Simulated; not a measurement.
# Zn8Sb8, a composed functional: a self-consistent calculation at fixed positions

Program: an electronic-structure code (development build), plane waves with its own PAW datasets. The cell is strained, with displaced atoms. It was generated, and needn't be a real material.

## Input

Lengths are in Å, energies in eV and positions fractional. Keys for the starting density, mixing and convergence are left out.

```yaml
crystal:
  lattice:
    - [6.171182, 0.049044, 0.035413]
    - [0.061056, 7.88698, -0.175884]
    - [0.046218, -0.184381, 8.318531]
  atoms:
    - { symbol: Zn, position: [0.467093, 0.129936, 0.867514] }
    - { symbol: Zn, position: [0.031269, 0.899883, 0.378009] }
    - { symbol: Zn, position: [0.936156, 0.385316, 0.138888] }
    - { symbol: Zn, position: [0.565426, 0.603939, 0.619491] }
    - { symbol: Zn, position: [0.530801, 0.893585, 0.14269] }
    - { symbol: Zn, position: [0.955231, 0.123607, 0.6373] }
    - { symbol: Zn, position: [0.040641, 0.609459, 0.861466] }
    - { symbol: Zn, position: [0.468505, 0.393278, 0.367057] }
    - { symbol: Sb, position: [0.135606, 0.091605, 0.111645] }
    - { symbol: Sb, position: [0.359745, 0.914102, 0.589315] }
    - { symbol: Sb, position: [0.641302, 0.426891, 0.891708] }
    - { symbol: Sb, position: [0.881907, 0.592175, 0.407016] }
    - { symbol: Sb, position: [0.833839, 0.925358, 0.887964] }
    - { symbol: Sb, position: [0.644272, 0.100043, 0.412163] }
    - { symbol: Sb, position: [0.373806, 0.574408, 0.118111] }
    - { symbol: Sb, position: [0.168548, 0.418043, 0.604565] }
kpoints:
  mp_grid: { grid: [3, 3, 2], shift: [0.5, 0.0, 0.5] }
magnetization:
  spin_polarized: false
scf:
  occupations: { method: fermi_dirac }
  lower_state_search: "off"
hamiltonian:
  pseudopotentials: { kind: paw }
  xc: { exchange: r2scan, correlation: pbe }
basis:
  ecutwfc: 500
```

## Result

- Free energy: -78590.6409 eV per cell, -4911.9151 eV per atom (its zero depends on the PAW datasets)
- Energy extrapolated to zero smearing: -78590.6399 eV per cell
- Valence electrons: 216
- k-points at the start of the run: 9
- Spin: not polarised

Electrons near each atom are the smooth valence density's integral over a sphere (radii in Å: Zn 1.40, Sb 1.40). The spheres may overlap, only waves up to 11 Å⁻¹ are summed, and the values aren't ionic charges.

| Atom | Electrons |
|---|---|
| Zn 1 | 11.12 |
| Zn 2 | 11.18 |
| Zn 3 | 11.13 |
| Zn 4 | 11.19 |
| Zn 5 | 11.05 |
| Zn 6 | 11.13 |
| Zn 7 | 11.04 |
| Zn 8 | 11.25 |
| Sb 9 | 13.09 |
| Sb 10 | 13.12 |
| Sb 11 | 13.19 |
| Sb 12 | 13.18 |
| Sb 13 | 13.08 |
| Sb 14 | 13.18 |
| Sb 15 | 13.16 |
| Sb 16 | 13.17 |

Long-wave Fourier components of the smooth valence density, as its integral over the cell times exp(-iG·r), in electrons:

| h k l | d, Å | Re | Im |
|---|---|---|---|
| 0 0 1 | 8.312 | -6.02 | -0.11 |
| 0 1 0 | 7.880 | -2.55 | -4.34 |
| 1 0 0 | 6.170 | -2.84 | 4.35 |
| 0 1 -1 | 5.850 | -1.00 | -1.71 |
| 0 1 1 | 5.596 | 0.09 | -2.87 |
| 1 0 1 | 4.983 | -4.45 | 2.51 |
| 1 0 -1 | 4.927 | 1.80 | 1.31 |
| 1 1 0 | 4.897 | 2.31 | 1.83 |
| 1 -1 0 | 4.821 | 2.17 | -0.25 |
| 1 1 -1 | 4.253 | 3.42 | 0.77 |
| 1 -1 1 | 4.238 | 0.37 | 2.23 |
| 1 1 1 | 4.186 | -5.69 | -5.53 |
| 0 0 2 | 4.156 | 16.1 | -0.52 |
| 1 -1 -1 | 4.106 | -0.05 | 1.12 |

This state isn't known to be the ground state.
